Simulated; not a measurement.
# SmCl2, LDA +U with spin-orbit coupling: a self-consistent calculation at fixed positions

Program: an electronic-structure code (development build), plane waves with its own PAW datasets. The cell is a known structure type with other elements put in, at an estimated volume, with no exact symmetry. It was generated, and needn't be a real material.

## Input

Lengths are in Å, energies in eV and positions fractional. Keys for the starting density, mixing and convergence are left out.

```yaml
crystal:
  lattice:
    - [0.0, 3.47677108, 3.47677108]
    - [3.47677108, 0.0, 3.47677108]
    - [3.47677108, 3.47677108, 0.0]
  atoms:
    - { symbol: Sm, position: [0.013120044, 0.011981651, 0.970356905] }
    - { symbol: Cl, position: [0.25975646, 0.245022339, 0.23865515] }
    - { symbol: Cl, position: [0.751624588, 0.746977504, 0.729501005] }
kpoints:
  mp_grid: { grid: [5, 5, 5], shift: [0.0, 0.0, 0.0] }
magnetization:
  noncollinear: true
  spin_orbit: true
scf:
  occupations: { method: gaussian, width: 0.0351 }
hamiltonian:
  pseudopotentials: { kind: paw_fr }
  xc: lda
  hubbard:
    projectors: all-electron-ortho-atomic
    sites: [{ species: Sm, l: f, u_eff: 5.98 }]
basis:
  ecutwfc: 420
```

## Result

- Free energy: -10147.4421 eV per cell, -3382.4807 eV per atom (its zero depends on the PAW datasets)
- Energy extrapolated to zero smearing: -10147.4421 eV per cell
- Valence electrons: 30
- k-points at the start of the run: 63
- Spin: spinor wavefunctions, with every site's spin moment under 0.01 μB

Electrons near each atom are the smooth valence density's integral over a sphere (radii in Å: Sm 1.40, Cl 1.28). The spheres may overlap, only waves up to 11 Å⁻¹ are summed, and the values aren't ionic charges.

| Atom | Electrons |
|---|---|
| Sm 1 | 13.73 |
| Cl 2 | 6.22 |
| Cl 3 | 6.22 |

Eigenvalues of the Hubbard occupation matrices (spin and orbital together):

- Sm 1 4f: 0.00 0.00 0.00 0.00 0.00 0.00 0.01 0.01 1.00 1.00 1.00 1.00 1.00 1.00

Long-wave Fourier components of the smooth valence density, as its integral over the cell times exp(-iG·r), in electrons:

| h k l | d, Å | Re | Im |
|---|---|---|---|
| 0 0 1 | 4.015 | 10.5 | 2.01 |
| 0 1 0 | 4.015 | 11.0 | -0.82 |
| 1 0 0 | 4.015 | 10.7 | -0.90 |
| 1 1 1 | 4.015 | 11.5 | 0.36 |
| 0 1 1 | 3.477 | 1.52 | 0.05 |
| 1 0 1 | 3.477 | 1.49 | 0.50 |
| 1 1 0 | 3.477 | 1.39 | -1.50 |
| 1 2 1 | 2.458 | 12.1 | 0.23 |
| 2 1 1 | 2.458 | 12.1 | -0.12 |
| 0 1 -1 | 2.458 | 11.9 | -2.22 |
| 1 0 -1 | 2.458 | 11.8 | -2.57 |
| 1 1 2 | 2.458 | 11.9 | 2.46 |
| 1 -1 0 | 2.458 | 12.1 | -0.35 |
| 0 1 2 | 2.097 | 5.63 | 1.71 |

A later search on this cell and these settings reached a state 1337 meV per atom lower, so the state above isn't the ground state. An open f shell has many self-consistent states, and a run often ends in a higher one.
